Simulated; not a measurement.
# Pb2Bi2Br6, a composed functional: a self-consistent calculation at fixed positions

Program: an electronic-structure code (development build), plane waves with its own PAW datasets. The cell is a known structure type with other elements put in, then strained and with its atoms displaced. It was generated, and needn't be a real material.

## Input

Lengths are in Å, energies in eV and positions fractional. Keys for the starting density, mixing and convergence are left out.

```yaml
crystal:
  lattice:
    - [-6.523018, -0.300055, 0.025969]
    - [-0.297282, -6.376805, 0.059279]
    - [3.232838, 0.08397, 7.173231]
  atoms:
    - { symbol: Pb, position: [0.384671, 0.750372, 0.76096] }
    - { symbol: Pb, position: [0.595891, 0.241709, 0.198586] }
    - { symbol: Bi, position: [0.085427, 0.770577, 0.182775] }
    - { symbol: Bi, position: [0.931344, 0.263488, 0.812911] }
    - { symbol: Br, position: [0.752541, 0.767309, 0.483337] }
    - { symbol: Br, position: [0.245785, 0.24685, 0.504377] }
    - { symbol: Br, position: [0.744443, 0.014242, 0.979239] }
    - { symbol: Br, position: [0.251459, 0.502281, 0.987089] }
    - { symbol: Br, position: [0.239629, 0.021271, 0.990391] }
    - { symbol: Br, position: [0.724282, 0.489368, 0.000952] }
kpoints:
  mp_grid: { grid: [3, 3, 3], shift: [0.5, 0.0, 0.0] }
magnetization:
  spin_polarized: false
scf:
  occupations: { method: fermi_dirac, width: 0.0364 }
  lower_state_search: "off"
hamiltonian:
  pseudopotentials: { kind: paw }
  xc: { exchange: r2scan, correlation: pbe }
basis:
  ecutwfc: 500
```

## Result

- Free energy: -65408.1027 eV per cell, -6540.8103 eV per atom (its zero depends on the PAW datasets)
- Energy extrapolated to zero smearing: -65408.0892 eV per cell
- Valence electrons: 100
- k-points at the start of the run: 14
- Spin: not polarised

Electrons near each atom are the smooth valence density's integral over a sphere (radii in Å: Pb 1.40, Bi 1.40, Br 1.40). The spheres may overlap, only waves up to 11 Å⁻¹ are summed, and the values aren't ionic charges.

| Atom | Electrons |
|---|---|
| Pb 1 | 11.88 |
| Pb 2 | 12.01 |
| Bi 3 | 12.86 |
| Bi 4 | 12.98 |
| Br 5 | 6.03 |
| Br 6 | 6.03 |
| Br 7 | 6.40 |
| Br 8 | 6.41 |
| Br 9 | 6.50 |
| Br 10 | 6.37 |

Long-wave Fourier components of the smooth valence density, as its integral over the cell times exp(-iG·r), in electrons:

| h k l | d, Å | Re | Im |
|---|---|---|---|
| 0 0 1 | 7.185 | 26.4 | 1.79 |
| 0 1 0 | 6.356 | 1.88 | -1.62 |
| 1 0 0 | 5.939 | 3.24 | -2.30 |
| 1 0 -1 | 5.909 | -0.08 | -0.08 |
| 0 1 1 | 4.803 | 0.56 | -5.78 |
| 0 1 -1 | 4.719 | -1.37 | -1.39 |
| 1 1 0 | 4.553 | 13.8 | -0.14 |
| 1 1 -1 | 4.503 | -15.1 | 2.16 |
| 1 -1 -1 | 4.171 | 17.9 | -0.69 |
| 1 -1 0 | 4.153 | -11.7 | -0.51 |
| 1 0 1 | 3.869 | 6.57 | 1.57 |
| 1 0 -2 | 3.844 | 4.22 | -1.38 |
| 0 0 2 | 3.593 | -5.66 | -1.81 |
| 1 1 1 | 3.412 | 39.7 | 0.70 |

This state isn't known to be the ground state.
